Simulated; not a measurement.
# ScO6Rb2K, HSE06: a self-consistent calculation at fixed positions

Program: an electronic-structure code (development build), plane waves with its own PAW datasets. The cell is a known structure type with other elements put in, at an estimated volume. It was generated, and needn't be a real material.

## Input

Lengths are in Å, energies in eV and positions fractional. Keys for the starting density, mixing and convergence are left out.

```yaml
crystal:
  lattice:
    - [0.0, 4.377607, 4.377607]
    - [4.377607, 0.0, 4.377607]
    - [4.377607, 4.377607, 0.0]
  atoms:
    - { symbol: Sc, position: [0.0, 0.0, 0.0] }
    - { symbol: O, position: [0.78, 0.22, 0.22] }
    - { symbol: O, position: [0.22, 0.78, 0.22] }
    - { symbol: O, position: [0.22, 0.78, 0.78] }
    - { symbol: O, position: [0.78, 0.22, 0.78] }
    - { symbol: O, position: [0.22, 0.22, 0.78] }
    - { symbol: O, position: [0.78, 0.78, 0.22] }
    - { symbol: Rb, position: [0.25, 0.25, 0.25] }
    - { symbol: Rb, position: [0.75, 0.75, 0.75] }
    - { symbol: K, position: [0.5, 0.5, 0.5] }
kpoints:
  mp_grid: { grid: [2, 2, 2], shift: [0, 0, 0] }
magnetization:
  spin_polarized: false
scf:
  occupations: { method: fermi_dirac }
hamiltonian:
  pseudopotentials: { kind: paw }
  xc: hse06
basis:
  ecutwfc: 420
```

## Result

The hybrid ran on the mesh above. Its free energy and density were then corrected to a 4×4×4 mesh, by adding the change that a PBE run showed between the two meshes.

- Free energy: -13604.8426 eV per cell, -1360.4843 eV per atom (its zero depends on the PAW datasets)
- Valence electrons: 74
- k-points at the start of the run: 3
- Spin: not polarised

Electrons near each atom are the smooth valence density's integral over a sphere (radii in Å: Sc 1.40, O 0.95, Rb 1.40, K 1.40). The spheres may overlap, only waves up to 11 Å⁻¹ are summed, and the values aren't ionic charges.

| Atom | Electrons |
|---|---|
| Sc 1 | 11.38 |
| O 2 | 5.45 |
| O 3 | 5.45 |
| O 4 | 5.45 |
| O 5 | 5.45 |
| O 6 | 5.45 |
| O 7 | 5.45 |
| Rb 8 | 7.47 |
| Rb 9 | 7.47 |
| K 10 | 8.07 |

Long-wave Fourier components of the smooth valence density, as its integral over the cell times exp(-iG·r), in electrons:

| h k l | d, Å | Re | Im |
|---|---|---|---|
| 0 0 1 | 5.055 | 7.71 | 0.00 |
| 0 1 0 | 5.055 | 7.71 | 0.00 |
| 1 0 0 | 5.055 | 7.71 | 0.00 |
| 1 1 1 | 5.055 | 7.71 | 0.00 |
| 0 1 1 | 4.378 | 14.2 | 0.00 |
| 1 0 1 | 4.378 | 14.2 | 0.00 |
| 1 1 0 | 4.378 | 14.2 | 0.00 |
| 0 1 -1 | 3.095 | 12.8 | 0.00 |
| 1 0 -1 | 3.095 | 12.8 | 0.00 |
| 1 1 2 | 3.095 | 12.8 | 0.00 |
| 1 -1 0 | 3.095 | 12.8 | 0.00 |
| 1 2 1 | 3.095 | 12.8 | 0.00 |
| 2 1 1 | 3.095 | 12.8 | 0.00 |
| 0 1 2 | 2.640 | -0.08 | 0.00 |

This state isn't known to be the ground state.
